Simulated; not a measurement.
# KScTe6Cs2, a composed functional: a self-consistent calculation at fixed positions

Program: an electronic-structure code (development build), plane waves with its own PAW datasets. The cell is a known structure type with other elements put in, at an estimated volume. It was generated, and needn't be a real material.

## Input

Lengths are in Å, energies in eV and positions fractional. Keys for the starting density, mixing and convergence are left out.

```yaml
crystal:
  lattice:
    - [0.0, 5.462255, 5.462255]
    - [5.462255, 0.0, 5.462255]
    - [5.462255, 5.462255, 0.0]
  atoms:
    - { symbol: K, position: [0.5, 0.5, 0.5] }
    - { symbol: Sc, position: [0.0, 0.0, 0.0] }
    - { symbol: Te, position: [0.785, 0.215, 0.215] }
    - { symbol: Te, position: [0.215, 0.785, 0.215] }
    - { symbol: Te, position: [0.215, 0.785, 0.785] }
    - { symbol: Te, position: [0.785, 0.215, 0.785] }
    - { symbol: Te, position: [0.215, 0.215, 0.785] }
    - { symbol: Te, position: [0.785, 0.785, 0.215] }
    - { symbol: Cs, position: [0.25, 0.25, 0.25] }
    - { symbol: Cs, position: [0.75, 0.75, 0.75] }
kpoints:
  mp_grid: { grid: [2, 2, 2], shift: [0, 0, 0] }
magnetization:
  spin_polarized: false
scf:
  occupations: { method: fermi_dirac }
hamiltonian:
  pseudopotentials: { kind: paw }
  xc:
    exchange: pbe
    correlation: pbe
    exx: { coeff: 0.206, omega: 0.182 }
basis:
  ecutwfc: 420
```

## Result

The hybrid ran on the mesh above. Its free energy and density were then corrected to a 3×3×3 mesh, by adding the change that a PBE run showed between the two meshes.

- Free energy: -56923.5470 eV per cell, -5692.3547 eV per atom (its zero depends on the PAW datasets)
- Valence electrons: 134
- k-points at the start of the run: 3
- Spin: not polarised

Electrons near each atom are the smooth valence density's integral over a sphere (radii in Å: K 1.40, Sc 1.40, Te 1.40, Cs 1.40). The spheres may overlap, only waves up to 11 Å⁻¹ are summed, and the values aren't ionic charges.

| Atom | Electrons |
|---|---|
| K 1 | 7.98 |
| Sc 2 | 11.39 |
| Te 3 | 14.23 |
| Te 4 | 14.23 |
| Te 5 | 14.23 |
| Te 6 | 14.23 |
| Te 7 | 14.23 |
| Te 8 | 14.23 |
| Cs 9 | 6.70 |
| Cs 10 | 6.70 |

Long-wave Fourier components of the smooth valence density, as its integral over the cell times exp(-iG·r), in electrons:

| h k l | d, Å | Re | Im |
|---|---|---|---|
| 0 1 0 | 6.307 | 20.1 | 0.00 |
| 1 0 0 | 6.307 | 20.1 | 0.00 |
| 1 1 1 | 6.307 | 20.1 | 0.00 |
| 0 0 1 | 6.307 | 20.1 | 0.00 |
| 0 1 1 | 5.462 | 33.2 | 0.00 |
| 1 0 1 | 5.462 | 33.2 | 0.00 |
| 1 1 0 | 5.462 | 33.2 | 0.00 |
| 1 1 2 | 3.862 | 4.45 | 0.00 |
| 1 2 1 | 3.862 | 4.45 | 0.00 |
| 1 -1 0 | 3.862 | 4.45 | 0.00 |
| 2 1 1 | 3.862 | 4.45 | 0.00 |
| 0 1 -1 | 3.862 | 4.45 | 0.00 |
| 1 0 -1 | 3.862 | 4.45 | 0.00 |
| 1 2 0 | 3.294 | -2.00 | 0.00 |

This state isn't known to be the ground state.
